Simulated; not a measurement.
# Na4Co4Si4, PBE: a self-consistent calculation at fixed positions

Program: an electronic-structure code (development build), plane waves with its own PAW datasets. The cell is a known structure type with other elements put in, then strained and with its atoms displaced. It was generated, and needn't be a real material.

## Input

Lengths are in Å, energies in eV and positions fractional. Keys for the starting density, mixing and convergence are left out.

```yaml
crystal:
  lattice:
    - [6.125419, -0.031755, -0.04111]
    - [-0.019182, 3.816882, -0.027572]
    - [-0.047341, -0.052562, 7.195967]
  atoms:
    - { symbol: Na, position: [0.030471, 0.246787, 0.816632] }
    - { symbol: Na, position: [0.47486, 0.740595, 0.321229] }
    - { symbol: Na, position: [0.518126, 0.244328, 0.679421] }
    - { symbol: Na, position: [0.976827, 0.748988, 0.178709] }
    - { symbol: Co, position: [0.146403, 0.248233, 0.438717] }
    - { symbol: Co, position: [0.349325, 0.758766, 0.946] }
    - { symbol: Co, position: [0.646056, 0.25517, 0.058809] }
    - { symbol: Co, position: [0.859069, 0.751624, 0.557919] }
    - { symbol: Si, position: [0.260816, 0.251885, 0.126827] }
    - { symbol: Si, position: [0.232049, 0.761628, 0.626857] }
    - { symbol: Si, position: [0.770933, 0.251928, 0.380394] }
    - { symbol: Si, position: [0.732543, 0.746825, 0.874719] }
kpoints:
  mp_grid: { grid: [3, 5, 3], shift: [0.5, 0.5, 0.5] }
magnetization:
  spin_polarized: false
scf:
  occupations: { method: fermi_dirac }
  lower_state_search: "off"
hamiltonian:
  pseudopotentials: { kind: paw }
  xc: pbe
basis:
  ecutwfc: 420
```

## Result

- Free energy: -28991.1446 eV per cell, -2415.9287 eV per atom (its zero depends on the PAW datasets)
- Energy extrapolated to zero smearing: -28991.0095 eV per cell
- Valence electrons: 120
- k-points at the start of the run: 23
- Spin: not polarised

Electrons near each atom are the smooth valence density's integral over a sphere (radii in Å: Na 1.40, Co 1.39, Si 1.40). The spheres may overlap, only waves up to 11 Å⁻¹ are summed, and the values aren't ionic charges.

| Atom | Electrons |
|---|---|
| Na 1 | 8.72 |
| Na 2 | 8.70 |
| Na 3 | 8.71 |
| Na 4 | 8.73 |
| Co 5 | 16.89 |
| Co 6 | 16.85 |
| Co 7 | 16.80 |
| Co 8 | 16.89 |
| Si 9 | 3.52 |
| Si 10 | 3.53 |
| Si 11 | 3.53 |
| Si 12 | 3.47 |

Long-wave Fourier components of the smooth valence density, as its integral over the cell times exp(-iG·r), in electrons:

| h k l | d, Å | Re | Im |
|---|---|---|---|
| 0 0 1 | 7.195 | -0.04 | -0.57 |
| 1 0 0 | 6.125 | 0.86 | -1.36 |
| 1 0 -1 | 4.695 | -21.7 | -0.42 |
| 1 0 1 | 4.633 | -21.4 | 0.04 |
| 0 1 0 | 3.816 | 0.60 | -0.02 |
| 0 0 2 | 3.598 | 22.7 | -0.44 |
| 0 1 -1 | 3.392 | -2.09 | -1.00 |
| 0 1 1 | 3.351 | 2.28 | 1.48 |
| 1 -1 0 | 3.254 | 0.28 | -1.71 |
| 1 1 0 | 3.224 | 0.27 | -0.33 |
| 1 0 -2 | 3.120 | -25.7 | -0.15 |
| 1 0 2 | 3.084 | 25.4 | 0.31 |
| 2 0 0 | 3.062 | 7.76 | -0.07 |
| 1 -1 1 | 2.971 | -32.3 | -1.05 |

This state isn't known to be the ground state.
